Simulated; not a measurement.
# Ca2Al4, a composed functional: a self-consistent calculation at fixed positions

Program: an electronic-structure code (development build), plane waves with its own PAW datasets. The cell is strained, with displaced atoms. It was generated, and needn't be a real material.

## Input

Lengths are in Å, energies in eV and positions fractional. Keys for the starting density, mixing and convergence are left out.

```yaml
crystal:
  lattice:
    - [0.115934, 4.061334, 3.999295]
    - [4.129462, 0.028411, 4.086818]
    - [4.094248, 4.113643, 0.063624]
  atoms:
    - { symbol: Ca, position: [0.088115, 0.168454, 0.072999] }
    - { symbol: Ca, position: [0.852295, 0.852377, 0.905804] }
    - { symbol: Al, position: [0.554842, 0.459342, 0.450839] }
    - { symbol: Al, position: [0.040602, 0.471309, 0.477695] }
    - { symbol: Al, position: [0.581145, 0.501717, 0.95851] }
    - { symbol: Al, position: [0.566879, 0.970676, 0.549845] }
kpoints:
  mp_grid: { grid: [4, 4, 4], shift: [0.0, 0.5, 0.5] }
magnetization:
  spin_polarized: false
scf:
  occupations: { method: fermi_dirac }
  lower_state_search: "off"
hamiltonian:
  pseudopotentials: { kind: paw }
  xc: { exchange: slater, correlation: none }
basis:
  ecutwfc: 420
```

## Result

- Free energy: -5402.6657 eV per cell, -900.4443 eV per atom (its zero depends on the PAW datasets)
- Energy extrapolated to zero smearing: -5402.6158 eV per cell
- Valence electrons: 32
- k-points at the start of the run: 32
- Spin: not polarised

Electrons near each atom are the smooth valence density's integral over a sphere (radii in Å: Ca 1.40, Al 1.40). The spheres may overlap, only waves up to 11 Å⁻¹ are summed, and the values aren't ionic charges.

| Atom | Electrons |
|---|---|
| Ca 1 | 8.61 |
| Ca 2 | 8.54 |
| Al 3 | 2.09 |
| Al 4 | 2.01 |
| Al 5 | 2.15 |
| Al 6 | 2.12 |

Long-wave Fourier components of the smooth valence density, as the integral over the cell of the density times exp(-iG·r), in electrons:

| h k l | d, Å | Re | Im |
|---|---|---|---|
| 1 1 1 | 4.751 | -6.50 | -3.38 |
| 0 1 0 | 4.708 | 5.08 | -0.95 |
| 0 0 1 | 4.652 | 9.96 | 1.06 |
| 1 0 0 | 4.573 | 8.11 | 3.62 |
| 1 0 1 | 4.073 | 3.81 | 0.61 |
| 0 1 1 | 4.051 | 0.48 | 0.97 |
| 1 1 0 | 4.009 | -2.34 | -0.68 |
| 1 2 1 | 2.905 | -10.7 | -1.22 |
| 1 1 2 | 2.901 | -9.62 | -2.07 |
| 0 1 -1 | 2.866 | 9.48 | -1.37 |
| 2 1 1 | 2.848 | -9.44 | -3.35 |
| 1 -1 0 | 2.844 | 9.92 | 2.54 |
| 1 0 -1 | 2.798 | 10.1 | 1.43 |
| 1 2 2 | 2.480 | -7.49 | -1.44 |

This state isn't known to be the ground state.
